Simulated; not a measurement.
# Ge2Mo2Co2, r2SCAN: a self-consistent calculation at fixed positions

Program: an electronic-structure code (development build), plane waves with its own PAW datasets. The cell is a known structure type with other elements put in, then strained and with its atoms displaced. It was generated, and needn't be a real material.

## Input

Lengths are in Å, energies in eV and positions fractional. Keys for the starting density, mixing and convergence are left out.

```yaml
crystal:
  lattice:
    - [3.847247, -0.028909, 0.061278]
    - [-0.028909, 3.591407, 0.006831]
    - [0.100428, 0.011195, 5.908185]
  atoms:
    - { symbol: Ge, position: [0.011261, 0.46338, 0.809871] }
    - { symbol: Ge, position: [0.496589, 0.977827, 0.186845] }
    - { symbol: Mo, position: [0.977346, 0.522969, 0.3506] }
    - { symbol: Mo, position: [0.511166, 0.992182, 0.678731] }
    - { symbol: Co, position: [0.993143, 0.971549, 0.987228] }
    - { symbol: Co, position: [0.439731, 0.555417, 0.998854] }
kpoints:
  mp_grid: { grid: [5, 5, 3], shift: [0.5, 0.5, 0.0] }
magnetization:
  spin_polarized: false
scf:
  occupations: { method: cold, width: 0.0481 }
  lower_state_search: "off"
hamiltonian:
  pseudopotentials: { kind: paw }
  xc: r2scan
basis:
  ecutwfc: 500
```

## Result

- Free energy: -28800.0536 eV per cell, -4800.0089 eV per atom (its zero depends on the PAW datasets)
- Energy extrapolated to zero smearing: -28800.0537 eV per cell
- Valence electrons: 90
- k-points at the start of the run: 38
- Spin: not polarised

Electrons near each atom are the smooth valence density's integral over a sphere (radii in Å: Ge 1.40, Mo 1.40, Co 1.39). The spheres may overlap, only waves up to 11 Å⁻¹ are summed, and the values aren't ionic charges.

| Atom | Electrons |
|---|---|
| Ge 1 | 14.32 |
| Ge 2 | 14.21 |
| Mo 3 | 12.44 |
| Mo 4 | 12.54 |
| Co 5 | 18.03 |
| Co 6 | 18.22 |

Long-wave Fourier components of the smooth valence density, as its integral over the cell times exp(-iG·r), in electrons:

| h k l | d, Å | Re | Im |
|---|---|---|---|
| 0 0 1 | 5.906 | 28.5 | 2.59 |
| 1 0 0 | 3.845 | 0.92 | -3.61 |
| 0 1 0 | 3.591 | 0.86 | 8.01 |
| 1 0 1 | 3.272 | 0.27 | -0.08 |
| 1 0 -1 | 3.175 | -1.44 | -11.3 |
| 0 1 1 | 3.074 | 5.70 | 1.99 |
| 0 1 -1 | 3.063 | -1.74 | 9.17 |
| 0 0 2 | 2.953 | 4.30 | 3.24 |
| 1 -1 0 | 2.645 | -9.88 | 8.98 |
| 1 1 0 | 2.604 | -7.33 | 0.25 |
| 1 -1 1 | 2.432 | 15.6 | 8.46 |
| 1 1 1 | 2.405 | 21.2 | 2.01 |
| 1 -1 -1 | 2.397 | 22.0 | 7.44 |
| 1 0 2 | 2.380 | 2.08 | 19.6 |

This state isn't known to be the ground state.
